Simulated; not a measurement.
# Cs2Sm2Cd2Te6, PBE: a self-consistent calculation at fixed positions

Program: an electronic-structure code (development build), plane waves with its own PAW datasets. The cell is a slab in vacuum. It was generated, and needn't be a real material.

## Input

Lengths are in Å, energies in eV and positions fractional. Keys for the starting density, mixing and convergence are left out.

```yaml
crystal:
  lattice:
    - [11.564463, 0.0, 0.0]
    - [0.036477, -8.606512, 0.0]
    - [0.0, 0.0, 15.730733]
  atoms:
    - { symbol: Cs, position: [0.255106, 0.525166, 0.013338] }
    - { symbol: Cs, position: [0.756495, 0.559328, 0.149661] }
    - { symbol: Sm, position: [0.505848, 0.019512, 0.090618] }
    - { symbol: Sm, position: [0.009651, 0.031238, 0.075209] }
    - { symbol: Cd, position: [0.263952, 0.16788, 0.200772] }
    - { symbol: Cd, position: [0.752352, 0.026815, 0.225206] }
    - { symbol: Te, position: [0.241319, 0.924092, 0.101114] }
    - { symbol: Te, position: [0.758311, 0.157762, 0.066024] }
    - { symbol: Te, position: [0.469567, 0.321257, 0.180175] }
    - { symbol: Te, position: [0.977643, 0.865787, 0.253823] }
    - { symbol: Te, position: [0.567554, 0.853497, 0.254758] }
    - { symbol: Te, position: [0.042814, 0.333808, 0.183563] }
kpoints:
  mp_grid: { grid: [2, 2, 1], shift: [0.0, 0.0, 0.0] }
magnetization:
  spin_polarized: false
scf:
  occupations: { method: fermi_dirac }
  lower_state_search: "off"
hamiltonian:
  pseudopotentials: { kind: paw }
  xc: pbe
basis:
  ecutwfc: 420
```

## Result

- Free energy: -86217.3158 eV per cell, -7184.7763 eV per atom (its zero depends on the PAW datasets)
- Energy extrapolated to zero smearing: -86216.4317 eV per cell
- Valence electrons: 186
- k-points at the start of the run: 4
- Spin: not polarised

Electrons near each atom are the smooth valence density's integral over a sphere (radii in Å: Cs 1.40, Sm 1.40, Cd 1.40, Te 1.40). The spheres may overlap, only waves up to 11 Å⁻¹ are summed, and the values aren't ionic charges.

| Atom | Electrons |
|---|---|
| Cs 1 | 6.67 |
| Cs 2 | 6.68 |
| Sm 3 | 13.69 |
| Sm 4 | 13.70 |
| Cd 5 | 18.72 |
| Cd 6 | 18.72 |
| Te 7 | 14.26 |
| Te 8 | 14.18 |
| Te 9 | 14.13 |
| Te 10 | 14.02 |
| Te 11 | 14.14 |
| Te 12 | 14.07 |

Long-wave Fourier components of the smooth valence density, as the integral over the cell of the density times exp(-iG·r), in electrons:

| h k l | d, Å | Re | Im |
|---|---|---|---|
| 0 0 1 | 15.731 | 88.2 | -137 |
| 1 0 0 | 11.564 | 1.26 | 1.30 |
| 1 0 1 | 9.318 | 6.52 | -7.25 |
| 1 0 -1 | 9.318 | -4.11 | -8.03 |
| 0 1 0 | 8.607 | 68.3 | -29.2 |
| 0 0 2 | 7.865 | -48.2 | -95.2 |
| 0 1 1 | 7.550 | 10.0 | -75.5 |
| 0 1 -1 | 7.550 | 50.3 | 27.5 |
| 1 1 0 | 6.918 | -6.64 | 13.4 |
| 1 -1 0 | 6.890 | 8.66 | 11.2 |
| 1 0 2 | 6.504 | -5.95 | -8.68 |
| 1 0 -2 | 6.504 | 10.6 | -10.9 |
| 1 1 1 | 6.333 | 19.8 | 17.7 |
| 1 1 -1 | 6.333 | 0.48 | -16.6 |

This state isn't known to be the ground state. Spin polarisation was switched off, and a magnetic state may lie much lower.
